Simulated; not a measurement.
# Ge2Nb6, a composed functional: a self-consistent calculation at fixed positions

Program: an electronic-structure code (development build), plane waves with its own PAW datasets. The cell matches entry 4124630 of the Crystallography Open Database, at 0.993 times its volume per atom.

## Input

Lengths are in Å, energies in eV and positions fractional. Keys for the starting density, mixing and convergence are left out.

```yaml
crystal:
  lattice:
    - [5.15497939, 0.0, 0.0]
    - [0.0, 5.15497939, 0.0]
    - [0.0, 0.0, 5.15497939]
  atoms:
    - { symbol: Ge, position: [0.0, 0.0, 0.0] }
    - { symbol: Ge, position: [0.5, 0.5, 0.5] }
    - { symbol: Nb, position: [0.25, 0.0, 0.5] }
    - { symbol: Nb, position: [0.5, 0.75, 0.0] }
    - { symbol: Nb, position: [0.75, 0.0, 0.5] }
    - { symbol: Nb, position: [0.5, 0.25, 0.0] }
    - { symbol: Nb, position: [0.0, 0.5, 0.75] }
    - { symbol: Nb, position: [0.0, 0.5, 0.25] }
kpoints:
  mp_grid: { grid: [4, 4, 4], shift: [0.5, 0.5, 0.5] }
magnetization:
  spin_polarized: false
scf:
  occupations: { method: fermi_dirac }
  lower_state_search: "off"
hamiltonian:
  pseudopotentials: { kind: paw }
  xc:
    exchange: { pbe: { weight: 1.0, kappa: 1.283, mu: 0.1179 } }
    correlation: lda
basis:
  ecutwfc: 420
```

## Result

- Free energy: -35751.3406 eV per cell, -4468.9176 eV per atom (its zero depends on the PAW datasets)
- Energy extrapolated to zero smearing: -35751.1856 eV per cell
- Valence electrons: 106
- k-points at the start of the run: 4
- Spin: not polarised

Electrons near each atom are the smooth valence density's integral over a sphere (radii in Å: Ge 1.40, Nb 1.40). The spheres may overlap, only waves up to 11 Å⁻¹ are summed, and the values aren't ionic charges.

| Atom | Electrons |
|---|---|
| Ge 1 | 13.19 |
| Ge 2 | 13.19 |
| Nb 3 | 11.54 |
| Nb 4 | 11.54 |
| Nb 5 | 11.54 |
| Nb 6 | 11.54 |
| Nb 7 | 11.54 |
| Nb 8 | 11.54 |

Long-wave Fourier components of the smooth valence density, as its integral over the cell times exp(-iG·r), in electrons:

| h k l | d, Å | Re | Im |
|---|---|---|---|
| 0 1 1 | 3.645 | 4.89 | 0.00 |
| 0 1 -1 | 3.645 | 4.89 | 0.00 |
| 1 0 1 | 3.645 | 4.89 | 0.00 |
| 1 0 -1 | 3.645 | 4.89 | 0.00 |
| 1 1 0 | 3.645 | 4.89 | 0.00 |
| 1 -1 0 | 3.645 | 4.89 | 0.00 |
| 0 0 2 | 2.578 | 29.0 | 0.00 |
| 0 2 0 | 2.578 | 29.0 | 0.00 |
| 2 0 0 | 2.578 | 29.0 | 0.00 |
| 0 1 2 | 2.305 | 19.0 | 0.00 |
| 0 1 -2 | 2.305 | 19.0 | 0.00 |
| 0 2 1 | 2.305 | -19.0 | 0.00 |
| 0 2 -1 | 2.305 | -19.0 | 0.00 |
| 1 0 2 | 2.305 | -19.0 | 0.00 |

This state isn't known to be the ground state.
